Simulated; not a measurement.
# CeCa2, r2SCAN: a self-consistent calculation at fixed positions

Program: an electronic-structure code (development build), plane waves with its own PAW datasets. The cell is a known structure type with other elements put in, then strained and with its atoms displaced. It was generated, and needn't be a real material.

## Input

Lengths are in Å, energies in eV and positions fractional. Keys for the starting density, mixing and convergence are left out.

```yaml
crystal:
  lattice:
    - [0.127164, 3.65911, 3.760055]
    - [3.859533, 0.033366, 3.853854]
    - [3.85531, 3.748686, 0.037588]
  atoms:
    - { symbol: Ce, position: [0.966042, 0.998626, 0.003221] }
    - { symbol: Ca, position: [0.230502, 0.239609, 0.239358] }
    - { symbol: Ca, position: [0.698808, 0.762015, 0.76364] }
kpoints:
  mp_grid: { grid: [4, 4, 4], shift: [0.5, 0.0, 0.5] }
magnetization:
  spin_polarized: false
scf:
  occupations: { method: fermi_dirac }
  lower_state_search: standard
hamiltonian:
  pseudopotentials: { kind: paw }
  xc: r2scan
basis:
  ecutwfc: 500
```

## Result

- Free energy: -10229.5689 eV per cell, -3409.8563 eV per atom (its zero depends on the PAW datasets)
- Energy extrapolated to zero smearing: -10229.4089 eV per cell
- Valence electrons: 32
- k-points at the start of the run: 32
- Spin: not polarised

Electrons near each atom are the smooth valence density's integral over a sphere (radii in Å: Ce 1.40, Ca 1.40). The spheres may overlap, only waves up to 11 Å⁻¹ are summed, and the values aren't ionic charges.

| Atom | Electrons |
|---|---|
| Ce 1 | 9.51 |
| Ca 2 | 8.53 |
| Ca 3 | 8.53 |

Long-wave Fourier components of the smooth valence density, as its integral over the cell times exp(-iG·r), in electrons:

| h k l | d, Å | Re | Im |
|---|---|---|---|
| 1 1 1 | 4.411 | 6.45 | 1.31 |
| 0 1 0 | 4.358 | 8.20 | 0.06 |
| 0 0 1 | 4.356 | 8.27 | -0.16 |
| 1 0 0 | 4.217 | 5.33 | 1.14 |
| 0 1 1 | 3.791 | -6.69 | 0.12 |
| 1 1 0 | 3.786 | -6.67 | -1.44 |
| 1 0 1 | 3.685 | -6.60 | -1.55 |
| 1 2 1 | 2.727 | 13.7 | 2.84 |
| 1 1 2 | 2.687 | 13.5 | 2.64 |
| 0 1 -1 | 2.662 | 13.7 | 0.15 |
| 1 0 -1 | 2.633 | 12.9 | 3.06 |
| 2 1 1 | 2.620 | 12.1 | 5.50 |
| 1 -1 0 | 2.599 | 12.8 | 2.88 |
| 1 2 2 | 2.320 | 4.17 | 0.81 |

This state isn't known to be the ground state.
